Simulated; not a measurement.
# Pr2Ag4Si4, PBE: a self-consistent calculation at fixed positions

Program: an electronic-structure code (development build), plane waves with its own PAW datasets. The cell matches entry 1509706 of the Crystallography Open Database, at 0.964 times its volume per atom.

## Input

Lengths are in Å, energies in eV and positions fractional. Keys for the starting density, mixing and convergence are left out.

```yaml
crystal:
  lattice:
    - [0.0, 0.0, 10.54895563]
    - [4.18303625, 0.0, 0.0]
    - [0.0, 4.18303625, 0.0]
  atoms:
    - { symbol: Pr, position: [0.0, 0.0, 0.0], spin: 2.0 }
    - { symbol: Pr, position: [0.5, 0.5, 0.5], spin: 2.0 }
    - { symbol: Ag, position: [0.25, 0.0, 0.5] }
    - { symbol: Ag, position: [0.75, 0.5, 0.0] }
    - { symbol: Ag, position: [0.25, 0.5, 0.0] }
    - { symbol: Ag, position: [0.75, 0.0, 0.5] }
    - { symbol: Si, position: [0.378, 0.0, 0.0] }
    - { symbol: Si, position: [0.878, 0.5, 0.5] }
    - { symbol: Si, position: [0.122, 0.5, 0.5] }
    - { symbol: Si, position: [0.622, 0.0, 0.0] }
kpoints:
  mp_grid: { grid: [2, 4, 4], shift: [0.5, 0.0, 0.0] }
magnetization:
  spin_polarized: true
scf:
  occupations: { method: fermi_dirac, width: 0.0222 }
hamiltonian:
  pseudopotentials: { kind: paw }
  xc: pbe
basis:
  ecutwfc: 420
```

## Result

- Free energy: -46778.0144 eV per cell, -4677.8014 eV per atom (its zero depends on the PAW datasets)
- Energy extrapolated to zero smearing: -46778.0029 eV per cell
- Valence electrons: 118
- k-points at the start of the run: 16 (the crystal's symmetry wasn't imposed)
- Spin: collinear
- Total spin moment of the cell: about 4.7 μB

Electrons near each atom are the smooth valence density's integral over a sphere (radii in Å: Pr 1.40, Ag 1.40, Si 1.40). The spheres may overlap, only waves up to 11 Å⁻¹ are summed, and the values aren't ionic charges. The spin moments are the program's own, from other spheres that don't overlap.

| Atom | Electrons | Spin moment, μB |
|---|---|---|
| Pr 1 | 10.44 | 2.16 |
| Pr 2 | 10.44 | 2.16 |
| Ag 3 | 18.41 | 0.01 |
| Ag 4 | 18.41 | 0.01 |
| Ag 5 | 18.41 | 0.01 |
| Ag 6 | 18.41 | 0.01 |
| Si 7 | 3.54 | 0.01 |
| Si 8 | 3.54 | 0.01 |
| Si 9 | 3.54 | 0.01 |
| Si 10 | 3.54 | 0.01 |

Long-wave Fourier components of the smooth valence density, as its integral over the cell times exp(-iG·r), in electrons:

| h k l | d, Å | Re | Im |
|---|---|---|---|
| 2 0 0 | 5.274 | -46.1 | 0.00 |
| 1 0 1 | 3.889 | 9.73 | 0.00 |
| 1 0 -1 | 3.889 | 9.73 | 0.00 |
| 1 1 0 | 3.889 | 9.73 | 0.00 |
| 1 -1 0 | 3.889 | 9.73 | 0.00 |
| 0 1 1 | 2.958 | -34.9 | 0.00 |
| 0 1 -1 | 2.958 | -34.9 | 0.00 |
| 3 0 1 | 2.692 | 11.5 | 0.00 |
| 3 0 -1 | 2.692 | 11.5 | 0.00 |
| 3 1 0 | 2.692 | 11.5 | 0.00 |
| 3 -1 0 | 2.692 | 11.5 | 0.00 |
| 4 0 0 | 2.637 | 51.6 | 0.00 |
| 2 1 1 | 2.580 | 53.3 | 0.00 |
| 2 1 -1 | 2.580 | 53.3 | 0.00 |

This state isn't known to be the ground state. An open f shell has many self-consistent states, and a run often ends in a higher one.
